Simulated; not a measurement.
# GaCl2, a composed functional: a self-consistent calculation at fixed positions

Program: an electronic-structure code (development build), plane waves with its own PAW datasets. The cell is a known structure type with other elements put in, then strained and with its atoms displaced. It was generated, and needn't be a real material.

## Input

Lengths are in Å, energies in eV and positions fractional. Keys for the starting density, mixing and convergence are left out.

```yaml
crystal:
  lattice:
    - [1.80499, 3.090035, -0.00658]
    - [-1.798548, 3.086315, 0.002326]
    - [-0.014642, -0.004037, 5.870723]
  atoms:
    - { symbol: Ga, position: [0.995687, 0.983674, 0.977291] }
    - { symbol: Cl, position: [0.379754, 0.376515, 0.239016] }
    - { symbol: Cl, position: [0.725356, 0.595674, 0.74007] }
kpoints:
  mp_grid: { grid: [6, 6, 3], shift: [0.5, 0.0, 0.0] }
magnetization:
  spin_polarized: false
scf:
  occupations: { method: fermi_dirac }
  lower_state_search: "off"
hamiltonian:
  pseudopotentials: { kind: paw }
  xc: { exchange: r2scan, correlation: pbe }
basis:
  ecutwfc: 500
```

## Result

- Free energy: -5959.1457 eV per cell, -1986.3819 eV per atom (its zero depends on the PAW datasets)
- Energy extrapolated to zero smearing: -5959.1036 eV per cell
- Valence electrons: 27
- k-points at the start of the run: 54
- Spin: not polarised

Electrons near each atom are the smooth valence density's integral over a sphere (radii in Å: Ga 1.40, Cl 1.28). The spheres may overlap, only waves up to 11 Å⁻¹ are summed, and the values aren't ionic charges.

| Atom | Electrons |
|---|---|
| Ga 1 | 11.88 |
| Cl 2 | 6.25 |
| Cl 3 | 6.28 |

Long-wave Fourier components of the smooth valence density, as its integral over the cell times exp(-iG·r), in electrons:

| h k l | d, Å | Re | Im |
|---|---|---|---|
| 0 0 1 | 5.871 | 11.4 | 1.58 |
| 1 0 0 | 3.115 | 5.94 | 1.33 |
| 0 1 0 | 3.110 | 3.46 | 0.44 |
| 1 1 0 | 3.088 | 7.65 | 1.50 |
| 0 0 2 | 2.935 | 1.87 | 1.63 |
| 1 0 -1 | 2.757 | 13.5 | -3.12 |
| 0 1 1 | 2.752 | 4.45 | 1.49 |
| 1 0 1 | 2.746 | 3.25 | 2.87 |
| 0 1 -1 | 2.744 | 12.4 | -0.25 |
| 1 1 -1 | 2.735 | 2.95 | 1.69 |
| 1 1 1 | 2.732 | 14.1 | 1.24 |
| 1 0 -2 | 2.142 | 8.68 | -2.67 |
| 0 1 2 | 2.138 | 9.32 | 3.34 |
| 1 0 2 | 2.131 | 8.42 | 1.95 |

This state isn't known to be the ground state.
